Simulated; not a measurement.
# Cd2Cl2O2H2, r2SCAN: a self-consistent calculation at fixed positions

Program: an electronic-structure code (development build), plane waves with its own PAW datasets. The cell is strained, with displaced atoms. It was generated, and needn't be a real material.

## Input

Lengths are in Å, energies in eV and positions fractional. Keys for the starting density, mixing and convergence are left out.

```yaml
crystal:
  lattice:
    - [1.870095, 3.179774, 0.033165]
    - [-1.770826, 3.122461, 0.023439]
    - [0.027292, 0.091702, 10.036525]
  atoms:
    - { symbol: Cd, position: [0.322013, 0.336879, 0.001243] }
    - { symbol: Cd, position: [0.668802, 0.674417, 0.499965] }
    - { symbol: Cl, position: [0.318541, 0.342524, 0.335618] }
    - { symbol: Cl, position: [0.667204, 0.663865, 0.835853] }
    - { symbol: O, position: [0.00467, 0.990094, 0.09642] }
    - { symbol: O, position: [0.985606, 0.99432, 0.601097] }
    - { symbol: H, position: [0.994192, 0.004546, 0.998563] }
    - { symbol: H, position: [0.023176, 0.978458, 0.503119] }
kpoints:
  mp_grid: { grid: [6, 6, 2], shift: [0.5, 0.0, 0.5] }
magnetization:
  spin_polarized: false
scf:
  occupations: { method: fermi_dirac, width: 0.0778 }
  lower_state_search: "off"
hamiltonian:
  pseudopotentials: { kind: paw }
  xc: r2scan
basis:
  ecutwfc: 500
```

## Result

- Free energy: -19874.5038 eV per cell, -2484.3130 eV per atom (its zero depends on the PAW datasets)
- Energy extrapolated to zero smearing: -19874.5038 eV per cell
- Valence electrons: 68
- k-points at the start of the run: 36
- Spin: not polarised

Electrons near each atom are the smooth valence density's integral over a sphere (radii in Å: Cd 1.40, Cl 1.28, O 0.95, H 0.66). The spheres may overlap, only waves up to 11 Å⁻¹ are summed, and the values aren't ionic charges.

| Atom | Electrons |
|---|---|
| Cd 1 | 18.69 |
| Cd 2 | 18.67 |
| Cl 3 | 6.23 |
| Cl 4 | 6.23 |
| O 5 | 5.80 |
| O 6 | 5.78 |
| H 7 | 1.09 |
| H 8 | 1.07 |

Long-wave Fourier components of the smooth valence density, as its integral over the cell times exp(-iG·r), in electrons:

| h k l | d, Å | Re | Im |
|---|---|---|---|
| 0 0 1 | 10.035 | 0.11 | 0.02 |
| 0 0 2 | 5.018 | 33.6 | -0.99 |
| 0 0 3 | 3.345 | 0.40 | -0.40 |
| 1 0 0 | 3.195 | -5.98 | -0.31 |
| 1 1 0 | 3.150 | -8.63 | 0.73 |
| 0 1 0 | 3.109 | -7.07 | 1.06 |
| 1 0 1 | 3.057 | -5.21 | -21.2 |
| 1 0 -1 | 3.033 | 6.42 | -21.0 |
| 1 1 1 | 3.021 | 5.36 | 19.4 |
| 1 1 -1 | 2.990 | -4.62 | 18.7 |
| 0 1 1 | 2.974 | -5.71 | -20.0 |
| 0 1 -1 | 2.966 | 4.31 | -20.5 |
| 1 0 2 | 2.712 | -6.47 | -10.5 |
| 1 1 2 | 2.689 | -7.71 | -10.1 |

This state isn't known to be the ground state.
